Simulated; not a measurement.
# Y4Ag4Mg2, a composed functional: a self-consistent calculation at fixed positions

Program: an electronic-structure code (development build), plane waves with its own PAW datasets. The cell is a known structure type with other elements put in, at an estimated volume. It was generated, and needn't be a real material.

## Input

Lengths are in Å, energies in eV and positions fractional. Keys for the starting density, mixing and convergence are left out.

```yaml
crystal:
  lattice:
    - [8.089289, 0.0, 0.0]
    - [0.0, 8.089289, 0.0]
    - [0.0, 0.0, 3.967904]
  atoms:
    - { symbol: "Y", position: [0.17159, 0.67159, 0.5] }
    - { symbol: "Y", position: [0.32841, 0.17159, 0.5] }
    - { symbol: "Y", position: [0.82841, 0.32841, 0.5] }
    - { symbol: "Y", position: [0.67159, 0.82841, 0.5] }
    - { symbol: Ag, position: [0.37839, 0.87839, 0.0] }
    - { symbol: Ag, position: [0.12161, 0.37839, 0.0] }
    - { symbol: Ag, position: [0.62161, 0.12161, 0.0] }
    - { symbol: Ag, position: [0.87839, 0.62161, 0.0] }
    - { symbol: Mg, position: [0.0, 0.0, 0.0] }
    - { symbol: Mg, position: [0.5, 0.5, 0.0] }
kpoints:
  mp_grid: { grid: [3, 3, 5], shift: [0.5, 0.5, 0.5] }
magnetization:
  spin_polarized: false
scf:
  occupations: { method: fermi_dirac }
  lower_state_search: "off"
hamiltonian:
  pseudopotentials: { kind: paw }
  xc:
    exchange: { pbe: { weight: 1.0, kappa: 1.225, mu: 0.2678 } }
    correlation: pbe
basis:
  ecutwfc: 420
```

## Result

- Free energy: -49946.6113 eV per cell, -4994.6611 eV per atom (its zero depends on the PAW datasets)
- Energy extrapolated to zero smearing: -49946.4507 eV per cell
- Valence electrons: 140
- k-points at the start of the run: 9
- Spin: not polarised

Electrons near each atom are the smooth valence density's integral over a sphere (radii in Å: Y 1.40, Ag 1.40, Mg 1.40). The spheres may overlap, only waves up to 11 Å⁻¹ are summed, and the values aren't ionic charges.

| Atom | Electrons |
|---|---|
| Y 1 | 8.75 |
| Y 2 | 8.75 |
| Y 3 | 8.75 |
| Y 4 | 8.75 |
| Ag 5 | 18.14 |
| Ag 6 | 18.14 |
| Ag 7 | 18.14 |
| Ag 8 | 18.14 |
| Mg 9 | 8.79 |
| Mg 10 | 8.79 |

Long-wave Fourier components of the smooth valence density, as its integral over the cell times exp(-iG·r), in electrons:

| h k l | d, Å | Re | Im |
|---|---|---|---|
| 1 1 0 | 5.720 | -25.1 | 0.00 |
| 1 -1 0 | 5.720 | -25.1 | 0.00 |
| 0 2 0 | 4.045 | 3.28 | 0.00 |
| 2 0 0 | 4.045 | 3.28 | 0.00 |
| 0 0 1 | 3.968 | 48.2 | 0.00 |
| 1 2 0 | 3.618 | 20.9 | 0.00 |
| 1 -2 0 | 3.618 | -20.9 | 0.00 |
| 2 1 0 | 3.618 | -20.9 | 0.00 |
| 2 -1 0 | 3.618 | 20.9 | 0.00 |
| 1 1 1 | 3.260 | -8.05 | 0.00 |
| 1 1 -1 | 3.260 | -8.05 | 0.00 |
| 1 -1 1 | 3.260 | -8.05 | 0.00 |
| 1 -1 -1 | 3.260 | -8.05 | 0.00 |
| 2 2 0 | 2.860 | 19.9 | 0.00 |

This state isn't known to be the ground state.
